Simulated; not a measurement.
# Ag2Hg2As2S6, a composed functional: a self-consistent calculation at fixed positions

Program: an electronic-structure code (development build), plane waves with its own PAW datasets. The cell is strained, with displaced atoms. It was generated, and needn't be a real material.

## Input

Lengths are in Å, energies in eV and positions fractional. Keys for the starting density, mixing and convergence are left out.

```yaml
crystal:
  lattice:
    - [-7.904425, -0.132749, -0.002242]
    - [-1.539624, -5.814094, 3.015818]
    - [-1.345874, 5.810749, 3.100547]
  atoms:
    - { symbol: Ag, position: [0.741991, 0.968282, 0.020017] }
    - { symbol: Ag, position: [0.24562, 0.028714, 0.994686] }
    - { symbol: Hg, position: [0.225409, 0.705498, 0.332607] }
    - { symbol: Hg, position: [0.705906, 0.345936, 0.705652] }
    - { symbol: As, position: [0.721863, 0.630776, 0.338561] }
    - { symbol: As, position: [0.205093, 0.369533, 0.669408] }
    - { symbol: S, position: [0.587497, 0.422796, 0.448563] }
    - { symbol: S, position: [0.070018, 0.454879, 0.423081] }
    - { symbol: S, position: [0.007532, 0.175632, 0.73363] }
    - { symbol: S, position: [0.497611, 0.76315, 0.182808] }
    - { symbol: S, position: [0.567586, 0.012971, 0.75651] }
    - { symbol: S, position: [0.056296, 0.761731, 0.035008] }
kpoints:
  mp_grid: { grid: [3, 4, 4], shift: [0.0, 0.0, 0.5] }
magnetization:
  spin_polarized: false
scf:
  occupations: { method: cold, width: 0.022 }
  lower_state_search: "off"
hamiltonian:
  pseudopotentials: { kind: paw }
  xc: { exchange: r2scan, correlation: pbe }
basis:
  ecutwfc: 500
```

## Result

- Free energy: -58024.1347 eV per cell, -4835.3446 eV per atom (its zero depends on the PAW datasets)
- Energy extrapolated to zero smearing: -58024.1347 eV per cell
- Valence electrons: 144
- k-points at the start of the run: 24
- Spin: not polarised

Electrons near each atom are the smooth valence density's integral over a sphere (radii in Å: Ag 1.40, Hg 1.40, As 1.40, S 1.32). The spheres may overlap, only waves up to 11 Å⁻¹ are summed, and the values aren't ionic charges.

| Atom | Electrons |
|---|---|
| Ag 1 | 17.94 |
| Ag 2 | 17.88 |
| Hg 3 | 18.55 |
| Hg 4 | 18.60 |
| As 5 | 13.86 |
| As 6 | 13.91 |
| S 7 | 5.45 |
| S 8 | 5.31 |
| S 9 | 5.32 |
| S 10 | 5.32 |
| S 11 | 5.26 |
| S 12 | 5.33 |

Long-wave Fourier components of the smooth valence density, as the integral over the cell of the density times exp(-iG·r), in electrons:

| h k l | d, Å | Re | Im |
|---|---|---|---|
| 1 0 0 | 7.146 | -0.76 | 0.35 |
| 0 1 -1 | 5.809 | 1.71 | 2.95 |
| 0 0 1 | 5.446 | 4.44 | 0.81 |
| 1 1 0 | 5.445 | 5.13 | -5.02 |
| 0 1 0 | 5.380 | -0.43 | 3.93 |
| 1 0 1 | 5.371 | -7.52 | 2.33 |
| 1 1 -1 | 4.591 | -6.61 | 4.73 |
| 1 -1 1 | 4.429 | 6.10 | -0.61 |
| 1 0 -1 | 3.728 | 7.12 | 0.12 |
| 2 1 0 | 3.725 | -6.96 | 9.73 |
| 1 -1 0 | 3.663 | -6.99 | -2.08 |
| 2 0 1 | 3.657 | -2.33 | 12.4 |
| 2 0 0 | 3.573 | -57.9 | -33.9 |
| 1 1 1 | 3.381 | -7.29 | -0.22 |

This state isn't known to be the ground state.
